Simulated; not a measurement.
# Yb4Ga4O14S, PBE +U: a self-consistent calculation at fixed positions

Program: an electronic-structure code (development build), plane waves with its own PAW datasets. The cell is a crystal's, with a point defect. It was generated, and needn't be a real material.

## Input

Lengths are in Å, energies in eV and positions fractional. Keys for the starting density, mixing and convergence are left out.

```yaml
crystal:
  lattice:
    - [3.45417, 4.483509, -0.01415]
    - [4.457622, -4.469287, -4.684097]
    - [-2.418308, 4.472891, -4.655794]
  atoms:
    - { symbol: Yb, position: [0.310866, 0.846884, 0.137454], spin: 1.0 }
    - { symbol: Yb, position: [0.296486, 0.352998, 0.667583], spin: 1.0 }
    - { symbol: Yb, position: [0.674568, 0.651248, 0.347837], spin: 1.0 }
    - { symbol: Yb, position: [0.681758, 0.153664, 0.854991], spin: 1.0 }
    - { symbol: Ga, position: [0.233561, 0.405604, 0.170353] }
    - { symbol: Ga, position: [0.215272, 0.892763, 0.678274] }
    - { symbol: Ga, position: [0.778162, 0.100044, 0.317621] }
    - { symbol: Ga, position: [0.78304, 0.595422, 0.816789] }
    - { symbol: O, position: [0.994528, 0.248028, 0.244608] }
    - { symbol: O, position: [0.006072, 0.756752, 0.756407] }
    - { symbol: O, position: [0.366077, 0.848191, 0.461098] }
    - { symbol: O, position: [0.407534, 0.342884, 0.939019] }
    - { symbol: O, position: [0.631458, 0.636652, 0.025533] }
    - { symbol: O, position: [0.607895, 0.173179, 0.546774] }
    - { symbol: O, position: [0.393161, 0.435171, 0.345955] }
    - { symbol: O, position: [0.354172, 0.935453, 0.872742] }
    - { symbol: O, position: [0.911753, 0.911945, 0.301621] }
    - { symbol: O, position: [0.924958, 0.414987, 0.783408] }
    - { symbol: O, position: [0.612948, 0.061715, 0.15678] }
    - { symbol: O, position: [0.610129, 0.573282, 0.665426] }
    - { symbol: O, position: [0.071244, 0.584733, 0.181602] }
    - { symbol: O, position: [0.079575, 0.07859, 0.710436] }
    - { symbol: S, position: [0.904725, 0.963327, 0.015665] }
kpoints:
  mp_grid: { grid: [4, 3, 3], shift: [0.5, 0.5, 0.5] }
magnetization:
  spin_polarized: true
scf:
  occupations: { method: fermi_dirac }
hamiltonian:
  pseudopotentials: { kind: paw }
  xc: pbe
  hubbard:
    sites: [{ species: Yb, l: f, u_eff: 6.63 }]
    projectors: all-electron-ortho-atomic
basis:
  ecutwfc: 420
```

## Result

- Free energy: -79147.2430 eV per cell, -3441.1845 eV per atom (its zero depends on the PAW datasets)
- Energy extrapolated to zero smearing: -79147.1033 eV per cell
- Valence electrons: 238
- k-points at the start of the run: 18
- Spin: collinear

Electrons near each atom are the smooth valence density's integral over a sphere (radii in Å: Yb 1.40, Ga 1.40, O 0.95, S 1.32). The spheres may overlap, only waves up to 11 Å⁻¹ are summed, and the values aren't ionic charges. The spin moments are the program's own, from other spheres that don't overlap.

| Atom | Electrons | Spin moment, μB |
|---|---|---|
| Yb 1 | 22.14 | 0.96 |
| Yb 2 | 22.11 | 0.97 |
| Yb 3 | 21.99 | 0.97 |
| Yb 4 | 22.07 | 0.96 |
| Ga 5 | 15.05 | 0.00 |
| Ga 6 | 16.90 | 0.00 |
| Ga 7 | 16.24 | 0.00 |
| Ga 8 | 16.87 | 0.00 |
| O 9 | 5.89 | -0.03 |
| O 10 | 6.03 | -0.03 |
| O 11 | 6.02 | 0.00 |
| O 12 | 5.93 | 0.00 |
| O 13 | 6.06 | -0.01 |
| O 14 | 5.86 | 0.00 |
| O 15 | 5.81 | 0.00 |
| O 16 | 5.85 | 0.00 |
| O 17 | 5.77 | 0.00 |
| O 18 | 5.87 | 0.00 |
| O 19 | 5.92 | -0.01 |
| O 20 | 5.86 | 0.00 |
| O 21 | 5.75 | 0.00 |
| O 22 | 5.77 | 0.00 |
| S 23 | 5.60 | -0.05 |

Long-wave Fourier components of the smooth valence density, as its integral over the cell times exp(-iG·r), in electrons:

| h k l | d, Å | Re | Im |
|---|---|---|---|
| 0 1 0 | 7.740 | 2.52 | 1.71 |
| 0 0 1 | 6.507 | 11.0 | 3.25 |
| 1 0 0 | 5.388 | -22.2 | 0.52 |
| 0 1 -1 | 5.370 | -17.7 | 3.10 |
| 1 0 1 | 4.908 | 5.93 | 2.75 |
| 0 1 1 | 4.666 | 36.7 | -2.57 |
| 1 -1 0 | 4.543 | 3.39 | -0.43 |
| 1 -1 1 | 4.477 | 6.79 | -1.69 |
| 1 1 0 | 4.310 | 6.93 | 2.54 |
| 1 1 1 | 3.877 | -7.13 | 2.05 |
| 0 2 0 | 3.870 | -1.91 | 2.76 |
| 1 0 -1 | 3.661 | -2.24 | -2.50 |
| 0 2 -1 | 3.555 | 7.34 | 3.29 |
| 1 1 -1 | 3.364 | 9.71 | 5.51 |

This state isn't known to be the ground state.
